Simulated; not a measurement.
# V2Pb2O6, r2SCAN +U: a self-consistent calculation at fixed positions

Program: an electronic-structure code (development build), plane waves with its own PAW datasets. The cell matches entry 4000425 of the Crystallography Open Database, at 1.006 times its volume per atom.

## Input

Lengths are in Å, energies in eV and positions fractional. Keys for the starting density, mixing and convergence are left out.

```yaml
crystal:
  lattice:
    - [3.80718402, 3.80718402, 0.0]
    - [3.80718402, -3.80718402, 0.0]
    - [0.0, 0.0, 4.67906778]
  atoms:
    - { symbol: V, position: [0.0, 0.0, 0.0], spin: 2.0 }
    - { symbol: V, position: [0.5, 0.5, 0.0], spin: -2.0 }
    - { symbol: Pb, position: [0.0, 0.5, 0.5708] }
    - { symbol: Pb, position: [0.5, 0.0, 0.5708] }
    - { symbol: O, position: [0.25, 0.25, 0.8806] }
    - { symbol: O, position: [0.75, 0.75, 0.8806] }
    - { symbol: O, position: [0.25, 0.75, 0.8806] }
    - { symbol: O, position: [0.75, 0.25, 0.8806] }
    - { symbol: O, position: [0.0, 0.0, 0.358] }
    - { symbol: O, position: [0.5, 0.5, 0.358] }
kpoints:
  mp_grid: { grid: [4, 4, 4], shift: [0.0, 0.0, 0.0] }
magnetization:
  spin_polarized: true
scf:
  occupations: { method: methfessel_paxton, width: 0.2175 }
hamiltonian:
  pseudopotentials: { kind: paw }
  xc: r2scan
  hubbard:
    projectors: all-electron-ortho-atomic
    sites: [{ species: V, l: d, u_eff: 5.46 }]
basis:
  ecutwfc: 500
```

## Result

- Free energy: -33084.1937 eV per cell, -3308.4194 eV per atom (its zero depends on the PAW datasets)
- Energy extrapolated to zero smearing: -33084.1937 eV per cell
- Valence electrons: 90
- k-points at the start of the run: 18
- Spin: collinear
- Total spin moment of the cell: about 0.0 μB

Electrons near each atom are the smooth valence density's integral over a sphere (radii in Å: V 1.40, Pb 1.40, O 0.95). The spheres may overlap, only waves up to 11 Å⁻¹ are summed, and the values aren't ionic charges. The spin moments are the program's own, from other spheres that don't overlap.

| Atom | Electrons | Spin moment, μB |
|---|---|---|
| V 1 | 13.25 | 0.81 |
| V 2 | 13.25 | -0.81 |
| Pb 3 | 11.91 | 0.00 |
| Pb 4 | 11.91 | 0.00 |
| O 5 | 5.77 | 0.00 |
| O 6 | 5.77 | 0.00 |
| O 7 | 5.77 | 0.00 |
| O 8 | 5.77 | 0.00 |
| O 9 | 5.73 | -0.13 |
| O 10 | 5.73 | 0.13 |

Long-wave Fourier components of the smooth valence density, as its integral over the cell times exp(-iG·r), in electrons:

| h k l | d, Å | Re | Im |
|---|---|---|---|
| 0 0 1 | 4.679 | 11.0 | 15.1 |
| 1 1 0 | 3.807 | 10.4 | 0.00 |
| 1 -1 0 | 3.807 | 10.4 | 0.00 |
| 1 1 1 | 2.953 | 23.8 | -13.3 |
| 1 1 -1 | 2.953 | 23.8 | 13.3 |
| 1 -1 1 | 2.953 | 23.8 | -13.3 |
| 1 -1 -1 | 2.953 | 23.8 | 13.3 |
| 0 2 0 | 2.692 | 19.7 | 0.00 |
| 2 0 0 | 2.692 | 19.7 | 0.00 |
| 0 0 2 | 2.340 | 20.0 | 13.6 |
| 0 2 1 | 2.333 | -12.1 | -11.2 |
| 0 2 -1 | 2.333 | -12.1 | 11.2 |
| 2 0 1 | 2.333 | -12.1 | -11.2 |
| 2 0 -1 | 2.333 | -12.1 | 11.2 |

This state isn't known to be the ground state.
